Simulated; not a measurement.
# BrMn, a composed functional: a self-consistent calculation at fixed positions

Program: an electronic-structure code (development build), plane waves with its own PAW datasets. The cell is a known structure type with other elements put in, at an estimated volume. It was generated, and needn't be a real material.

## Input

Lengths are in Å, energies in eV and positions fractional. Keys for the starting density, mixing and convergence are left out.

```yaml
crystal:
  lattice:
    - [0.0, 2.744425, 2.744425]
    - [2.744425, 0.0, 2.744425]
    - [2.744425, 2.744425, 0.0]
  atoms:
    - { symbol: Br, position: [0.5, 0.5, 0.5], spin: 0.0 }
    - { symbol: Mn, position: [0.0, 0.0, 0.0], spin: 4.5 }
kpoints:
  mp_grid: { grid: [3, 3, 3], shift: [0, 0, 0] }
magnetization:
  spin_polarized: true
scf:
  occupations: { method: fermi_dirac }
  lower_state_search: full
hamiltonian:
  pseudopotentials: { kind: paw }
  xc: { exchange: pbesol, correlation: pbesol, exx: { coeff: 0.432 } }
basis:
  ecutwfc: 420
```

## Result

- Free energy: -6645.9088 eV per cell, -3322.9544 eV per atom (its zero depends on the PAW datasets)
- Energy extrapolated to zero smearing: -6645.9087 eV per cell
- Valence electrons: 22
- Spin: collinear
- Total spin moment of the cell: about 5.5 μB

Electrons near each atom are the smooth valence density's integral over a sphere (radii in Å: Br 1.40, Mn 1.40). The spheres may overlap, only waves up to 11 Å⁻¹ are summed, and the values aren't ionic charges. The spin moments are the program's own, from other spheres that don't overlap.

| Atom | Electrons | Spin moment, μB |
|---|---|---|
| Br 1 | 6.24 | 0.13 |
| Mn 2 | 13.84 | 4.79 |

Long-wave Fourier components of the smooth valence density, as its integral over the cell times exp(-iG·r), in electrons:

| h k l | d, Å | Re | Im |
|---|---|---|---|
| 0 0 1 | 3.169 | 7.55 | 0.00 |
| 0 1 0 | 3.169 | 7.49 | 0.00 |
| 1 0 0 | 3.169 | 7.48 | 0.00 |
| 1 1 1 | 3.169 | 7.49 | 0.00 |
| 0 1 1 | 2.744 | 12.1 | 0.00 |
| 1 0 1 | 2.744 | 12.1 | 0.00 |
| 1 1 0 | 2.744 | 12.1 | 0.00 |
| 0 1 -1 | 1.941 | 8.01 | 0.00 |
| 1 0 -1 | 1.941 | 8.01 | 0.00 |
| 1 1 2 | 1.941 | 8.01 | 0.00 |
| 1 2 1 | 1.941 | 7.99 | 0.00 |
| 1 -1 0 | 1.941 | 7.98 | 0.00 |
| 2 1 1 | 1.941 | 7.98 | 0.00 |
| 0 1 2 | 1.655 | 6.05 | 0.00 |

This state isn't known to be the ground state.
